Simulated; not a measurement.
# Fe5Y, HSE06: a self-consistent calculation at fixed positions

Program: an electronic-structure code (development build), plane waves with its own PAW datasets. The cell is strained, with displaced atoms. It was generated, and needn't be a real material.

## Input

Lengths are in Å, energies in eV and positions fractional. Keys for the starting density, mixing and convergence are left out.

```yaml
crystal:
  lattice:
    - [2.431526, 4.074971, -0.109635]
    - [-2.37783, 4.04397, -0.100569]
    - [-0.007558, -0.101176, 4.113695]
  atoms:
    - { symbol: Fe, position: [0.4805, 0.509928, 0.474966] }
    - { symbol: Fe, position: [0.484436, 0.99288, 0.480558] }
    - { symbol: Fe, position: [0.024586, 0.526378, 0.486796] }
    - { symbol: "Y", position: [0.993056, 0.009275, 0.992418] }
    - { symbol: Fe, position: [0.3264, 0.328335, 0.999662] }
    - { symbol: Fe, position: [0.689598, 0.664497, 0.995389] }
kpoints:
  mp_grid: { grid: [3, 3, 3], shift: [0, 0, 0] }
magnetization:
  spin_polarized: false
scf:
  occupations: { method: cold, width: 0.0174 }
hamiltonian:
  pseudopotentials: { kind: paw }
  xc: hse06
basis:
  ecutwfc: 420
```

## Result

The hybrid ran on the mesh above. Its free energy and density were then corrected to a 4×5×5 mesh, by adding the change that a PBE run showed between the two meshes.

- Free energy: -26236.1025 eV per cell, -4372.6837 eV per atom (its zero depends on the PAW datasets)
- Valence electrons: 91
- k-points at the start of the run: 14
- Spin: not polarised

Electrons near each atom are the smooth valence density's integral over a sphere (radii in Å: Fe 1.40, Y 1.40). The spheres may overlap, only waves up to 11 Å⁻¹ are summed, and the values aren't ionic charges.

| Atom | Electrons |
|---|---|
| Fe 1 | 16.29 |
| Fe 2 | 16.15 |
| Fe 3 | 16.27 |
| Y 4 | 9.09 |
| Fe 5 | 16.15 |
| Fe 6 | 16.02 |

Long-wave Fourier components of the smooth valence density, as its integral over the cell times exp(-iG·r), in electrons:

| h k l | d, Å | Re | Im |
|---|---|---|---|
| 1 0 0 | 4.160 | -17.2 | -4.11 |
| 0 1 0 | 4.113 | -19.0 | 2.87 |
| 0 0 1 | 4.110 | -5.77 | -4.05 |
| 1 1 0 | 4.055 | -20.8 | 3.41 |
| 1 0 -1 | 2.966 | 7.72 | 2.59 |
| 1 1 -1 | 2.962 | 2.11 | -2.87 |
| 0 1 -1 | 2.941 | 4.95 | -5.03 |
| 1 0 1 | 2.883 | 5.91 | 7.15 |
| 0 1 1 | 2.875 | 4.97 | -2.21 |
| 1 1 1 | 2.817 | 2.74 | -1.79 |
| 1 -1 0 | 2.405 | 13.5 | 0.20 |
| 2 1 0 | 2.370 | 14.0 | 3.61 |
| 1 2 0 | 2.344 | 12.2 | -6.63 |
| 2 1 -1 | 2.095 | 27.5 | -7.05 |

This state isn't known to be the ground state.
